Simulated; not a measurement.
# Ir2B2Ba, PBE: a self-consistent calculation at fixed positions

Program: an electronic-structure code (development build), plane waves with its own PAW datasets. The cell is a slab in vacuum. It was generated, and needn't be a real material.

## Input

Lengths are in Å, energies in eV and positions fractional. Keys for the starting density, mixing and convergence are left out.

```yaml
crystal:
  lattice:
    - [3.777378, 0.0, 0.0]
    - [0.199117, -3.886691, 0.0]
    - [0.0, 0.0, 21.23945348]
  atoms:
    - { symbol: Ir, position: [0.312414, 0.811295, 0.40108321] }
    - { symbol: Ir, position: [0.821784, 0.313795, 0.40019862] }
    - { symbol: B, position: [0.854365, 0.84626, 0.59980138] }
    - { symbol: B, position: [0.832678, 0.849664, 0.47207938] }
    - { symbol: Ba, position: [0.322868, 0.333287, 0.534023] }
kpoints:
  mp_grid: { grid: [5, 5, 1], shift: [0.0, 0.5, 0.0] }
magnetization:
  spin_polarized: false
scf:
  occupations: { method: fermi_dirac }
  lower_state_search: "off"
hamiltonian:
  pseudopotentials: { kind: paw }
  xc: pbe
efield:
  axis: 3
  dipole_correction: true
  amplitude: -0.038
basis:
  ecutwfc: 420
```

## Result

- Free energy: -30125.4444 eV per cell, -6025.0889 eV per atom (its zero depends on the PAW datasets)
- Energy extrapolated to zero smearing: -30125.3396 eV per cell
- Valence electrons: 50
- k-points at the start of the run: 13
- Spin: not polarised

Electrons near each atom are the smooth valence density's integral over a sphere (radii in Å: Ir 1.40, B 1.15, Ba 1.40). The spheres may overlap, only waves up to 11 Å⁻¹ are summed, and the values aren't ionic charges.

| Atom | Electrons |
|---|---|
| Ir 1 | 15.80 |
| Ir 2 | 15.78 |
| B 3 | 2.08 |
| B 4 | 2.47 |
| Ba 5 | 7.46 |

Long-wave Fourier components of the smooth valence density, as its integral over the cell times exp(-iG·r), in electrons:

| h k l | d, Å | Re | Im |
|---|---|---|---|
| 0 0 1 | 21.239 | -42.0 | -16.4 |
| 0 0 2 | 10.620 | 22.0 | 25.3 |
| 0 0 3 | 7.080 | 1.21 | -23.3 |
| 0 0 4 | 5.310 | -18.1 | 12.1 |
| 0 0 5 | 4.248 | 23.5 | 2.69 |
| 0 1 0 | 3.887 | -0.59 | -1.37 |
| 0 1 1 | 3.823 | 0.95 | 1.50 |
| 0 1 -1 | 3.823 | 0.41 | 1.50 |
| 1 0 0 | 3.772 | 0.44 | -1.77 |
| 1 0 1 | 3.714 | 0.10 | 1.51 |
| 1 0 -1 | 3.714 | -0.38 | 2.26 |
| 0 1 2 | 3.650 | -1.71 | -1.57 |
| 0 1 -2 | 3.650 | -0.06 | -2.03 |
| 1 0 2 | 3.555 | -1.27 | -1.35 |

This state isn't known to be the ground state.
